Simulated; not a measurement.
# Os4B8, a composed functional: a self-consistent calculation at fixed positions

Program: an electronic-structure code (development build), plane waves with its own PAW datasets. The cell is a slab in vacuum. It was generated, and needn't be a real material.

## Input

Lengths are in Å, energies in eV and positions fractional. Keys for the starting density, mixing and convergence are left out.

```yaml
crystal:
  lattice:
    - [5.06006, 0.0, 0.0]
    - [0.117771, 4.623314, 0.0]
    - [0.0, 0.0, 20.96709486]
  atoms:
    - { symbol: Os, position: [0.049332, 0.242844, 0.43048554] }
    - { symbol: Os, position: [0.673993, 0.221947, 0.5456015] }
    - { symbol: Os, position: [0.612154, 0.723791, 0.45855384] }
    - { symbol: Os, position: [0.296887, 0.731397, 0.56761152] }
    - { symbol: B, position: [0.331363, 0.02064, 0.49289806] }
    - { symbol: B, position: [0.026841, 0.018199, 0.59150118] }
    - { symbol: B, position: [0.325307, 0.446752, 0.48702482] }
    - { symbol: B, position: [0.964242, 0.3776, 0.59460287] }
    - { symbol: B, position: [0.323051, 0.543958, 0.40644678] }
    - { symbol: B, position: [0.976774, 0.530901, 0.50690958] }
    - { symbol: B, position: [0.358299, 0.934012, 0.40539713] }
    - { symbol: B, position: [0.970361, 0.952948, 0.51486282] }
kpoints:
  mp_grid: { grid: [4, 4, 1], shift: [0.0, 0.0, 0.0] }
magnetization:
  spin_polarized: false
scf:
  occupations: { method: fermi_dirac }
  lower_state_search: "off"
hamiltonian:
  pseudopotentials: { kind: paw }
  xc: { exchange: r2scan, correlation: pbesol }
efield:
  axis: 3
  dipole_correction: true
basis:
  ecutwfc: 500
```

## Result

- Free energy: -46890.2341 eV per cell, -3907.5195 eV per atom (its zero depends on the PAW datasets)
- Energy extrapolated to zero smearing: -46890.1689 eV per cell
- Valence electrons: 88
- k-points at the start of the run: 10
- Spin: not polarised

Electrons near each atom are the smooth valence density's integral over a sphere (radii in Å: Os 1.40, B 1.15). The spheres may overlap, only waves up to 11 Å⁻¹ are summed, and the values aren't ionic charges.

| Atom | Electrons |
|---|---|
| Os 1 | 15.27 |
| Os 2 | 15.28 |
| Os 3 | 15.51 |
| Os 4 | 15.26 |
| B 5 | 3.50 |
| B 6 | 3.37 |
| B 7 | 3.65 |
| B 8 | 3.05 |
| B 9 | 3.20 |
| B 10 | 3.25 |
| B 11 | 3.14 |
| B 12 | 3.50 |

Long-wave Fourier components of the smooth valence density, as the integral over the cell of the density times exp(-iG·r), in electrons:

| h k l | d, Å | Re | Im |
|---|---|---|---|
| 0 0 1 | 20.967 | -80.6 | 0.23 |
| 0 0 2 | 10.483 | 61.0 | -0.48 |
| 0 0 3 | 6.989 | -35.4 | 0.71 |
| 0 0 4 | 5.242 | 10.5 | -0.86 |
| 1 0 0 | 5.058 | -2.91 | -3.42 |
| 1 0 1 | 4.917 | 3.32 | 0.39 |
| 1 0 -1 | 4.917 | 3.62 | 3.63 |
| 0 1 0 | 4.623 | -0.20 | -0.25 |
| 1 0 2 | 4.556 | -4.85 | 4.82 |
| 1 0 -2 | 4.556 | -4.84 | -1.67 |
| 0 1 1 | 4.515 | -1.77 | 0.92 |
| 0 1 -1 | 4.515 | 2.19 | -0.80 |
| 0 1 2 | 4.230 | 2.90 | -1.14 |
| 0 1 -2 | 4.230 | -3.39 | 2.07 |

This state isn't known to be the ground state.
